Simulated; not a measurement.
# Sn2Ta6, LDA: a self-consistent calculation at fixed positions

Program: an electronic-structure code (development build), plane waves with its own PAW datasets. The cell matches entry 4123983 of the Crystallography Open Database, at 1.016 times its volume per atom.

## Input

Lengths are in Å, energies in eV and positions fractional. Keys for the starting density, mixing and convergence are left out.

```yaml
crystal:
  lattice:
    - [5.30325556, 0.0, 0.0]
    - [0.0, 5.30325556, 0.0]
    - [0.0, 0.0, 5.30325556]
  atoms:
    - { symbol: Sn, position: [0.0, 0.0, 0.0] }
    - { symbol: Sn, position: [0.5, 0.5, 0.5] }
    - { symbol: Ta, position: [0.25, 0.0, 0.5] }
    - { symbol: Ta, position: [0.5, 0.75, 0.0] }
    - { symbol: Ta, position: [0.75, 0.0, 0.5] }
    - { symbol: Ta, position: [0.5, 0.25, 0.0] }
    - { symbol: Ta, position: [0.0, 0.5, 0.75] }
    - { symbol: Ta, position: [0.0, 0.5, 0.25] }
kpoints:
  mp_grid: { grid: [4, 4, 4], shift: [0.0, 0.0, 0.0] }
magnetization:
  spin_polarized: false
scf:
  occupations: { method: fermi_dirac }
  lower_state_search: "off"
hamiltonian:
  pseudopotentials: { kind: paw }
  xc: lda
basis:
  ecutwfc: 420
```

## Result

- Free energy: -69855.3261 eV per cell, -8731.9158 eV per atom (its zero depends on the PAW datasets)
- Energy extrapolated to zero smearing: -69855.1902 eV per cell
- Valence electrons: 106
- k-points at the start of the run: 10
- Spin: not polarised

Electrons near each atom are the smooth valence density's integral over a sphere (radii in Å: Sn 1.40, Ta 1.40). The spheres may overlap, only waves up to 11 Å⁻¹ are summed, and the values aren't ionic charges.

| Atom | Electrons |
|---|---|
| Sn 1 | 12.63 |
| Sn 2 | 12.63 |
| Ta 3 | 11.31 |
| Ta 4 | 11.31 |
| Ta 5 | 11.31 |
| Ta 6 | 11.31 |
| Ta 7 | 11.31 |
| Ta 8 | 11.31 |

Long-wave Fourier components of the smooth valence density, as its integral over the cell times exp(-iG·r), in electrons:

| h k l | d, Å | Re | Im |
|---|---|---|---|
| 0 1 1 | 3.750 | 2.78 | 0.00 |
| 0 1 -1 | 3.750 | 2.78 | 0.00 |
| 1 0 1 | 3.750 | 2.78 | 0.00 |
| 1 0 -1 | 3.750 | 2.78 | 0.00 |
| 1 1 0 | 3.750 | 2.78 | 0.00 |
| 1 -1 0 | 3.750 | 2.78 | 0.00 |
| 0 0 2 | 2.652 | 25.9 | 0.00 |
| 0 2 0 | 2.652 | 25.9 | 0.00 |
| 2 0 0 | 2.652 | 25.9 | 0.00 |
| 0 1 2 | 2.372 | 18.7 | 0.00 |
| 0 1 -2 | 2.372 | 18.7 | 0.00 |
| 0 2 1 | 2.372 | -18.7 | 0.00 |
| 0 2 -1 | 2.372 | -18.7 | 0.00 |
| 1 0 2 | 2.372 | -18.7 | 0.00 |

This state isn't known to be the ground state.
